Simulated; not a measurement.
# Ir8CuFeCr4, r2SCAN: a self-consistent calculation at fixed positions

Program: an electronic-structure code (development build), plane waves with its own PAW datasets. The cell is a known structure type with other elements put in, at an estimated volume. It was generated, and needn't be a real material.

## Input

Lengths are in Å, energies in eV and positions fractional. Keys for the starting density, mixing and convergence are left out.

```yaml
crystal:
  lattice:
    - [0.0, 4.499692, 4.499692]
    - [4.499692, 0.0, 4.499692]
    - [4.499692, 4.499692, 0.0]
  atoms:
    - { symbol: Ir, position: [0.6148, 0.6148, 0.6148] }
    - { symbol: Ir, position: [0.1556, 0.6148, 0.6148] }
    - { symbol: Ir, position: [0.6148, 0.6148, 0.1556] }
    - { symbol: Ir, position: [0.6148, 0.1556, 0.6148] }
    - { symbol: Ir, position: [0.1317, 0.1317, 0.1317] }
    - { symbol: Ir, position: [0.6049, 0.1317, 0.1317] }
    - { symbol: Ir, position: [0.1317, 0.1317, 0.6049] }
    - { symbol: Ir, position: [0.1317, 0.6049, 0.1317] }
    - { symbol: Cu, position: [0.75, 0.75, 0.75] }
    - { symbol: Fe, position: [0.0, 0.0, 0.0] }
    - { symbol: Cr, position: [0.3749, 0.3749, 0.3749] }
    - { symbol: Cr, position: [0.8753, 0.3749, 0.3749] }
    - { symbol: Cr, position: [0.3749, 0.3749, 0.8753] }
    - { symbol: Cr, position: [0.3749, 0.8753, 0.3749] }
kpoints:
  mp_grid: { grid: [4, 4, 4], shift: [0.0, 0.0, 0.0] }
magnetization:
  spin_polarized: false
scf:
  occupations: { method: methfessel_paxton, width: 0.075 }
  lower_state_search: "off"
hamiltonian:
  pseudopotentials: { kind: paw }
  xc: r2scan
basis:
  ecutwfc: 500
```

## Result

- Free energy: -120210.7404 eV per cell, -8586.4815 eV per atom (its zero depends on the PAW datasets)
- Energy extrapolated to zero smearing: -120210.7364 eV per cell
- Valence electrons: 227
- k-points at the start of the run: 8
- Spin: not polarised

Electrons near each atom are the smooth valence density's integral over a sphere (radii in Å: Ir 1.40, Cu 1.40, Fe 1.40, Cr 1.40). The spheres may overlap, only waves up to 11 Å⁻¹ are summed, and the values aren't ionic charges.

| Atom | Electrons |
|---|---|
| Ir 1 | 16.87 |
| Ir 2 | 16.87 |
| Ir 3 | 16.87 |
| Ir 4 | 16.87 |
| Ir 5 | 16.87 |
| Ir 6 | 16.87 |
| Ir 7 | 16.87 |
| Ir 8 | 16.87 |
| Cu 9 | 20.69 |
| Fe 10 | 18.34 |
| Cr 11 | 16.04 |
| Cr 12 | 16.04 |
| Cr 13 | 16.04 |
| Cr 14 | 16.04 |

Long-wave Fourier components of the smooth valence density, as its integral over the cell times exp(-iG·r), in electrons:

| h k l | d, Å | Re | Im |
|---|---|---|---|
| 0 0 1 | 5.196 | -9.32 | -6.17 |
| 0 1 0 | 5.196 | -9.32 | -6.17 |
| 1 0 0 | 5.196 | -9.32 | -6.17 |
| 1 1 1 | 5.196 | -9.32 | 6.17 |
| 0 1 1 | 4.500 | -0.77 | 0.00 |
| 1 0 1 | 4.500 | -0.77 | 0.00 |
| 1 1 0 | 4.500 | -0.77 | 0.00 |
| 0 1 -1 | 3.182 | 27.7 | 0.00 |
| 1 0 -1 | 3.182 | 27.7 | 0.00 |
| 1 1 2 | 3.182 | 27.7 | 0.00 |
| 1 -1 0 | 3.182 | 27.7 | 0.00 |
| 1 2 1 | 3.182 | 27.7 | 0.00 |
| 2 1 1 | 3.182 | 27.7 | 0.00 |
| 0 1 2 | 2.713 | 21.6 | -25.3 |

This state isn't known to be the ground state.
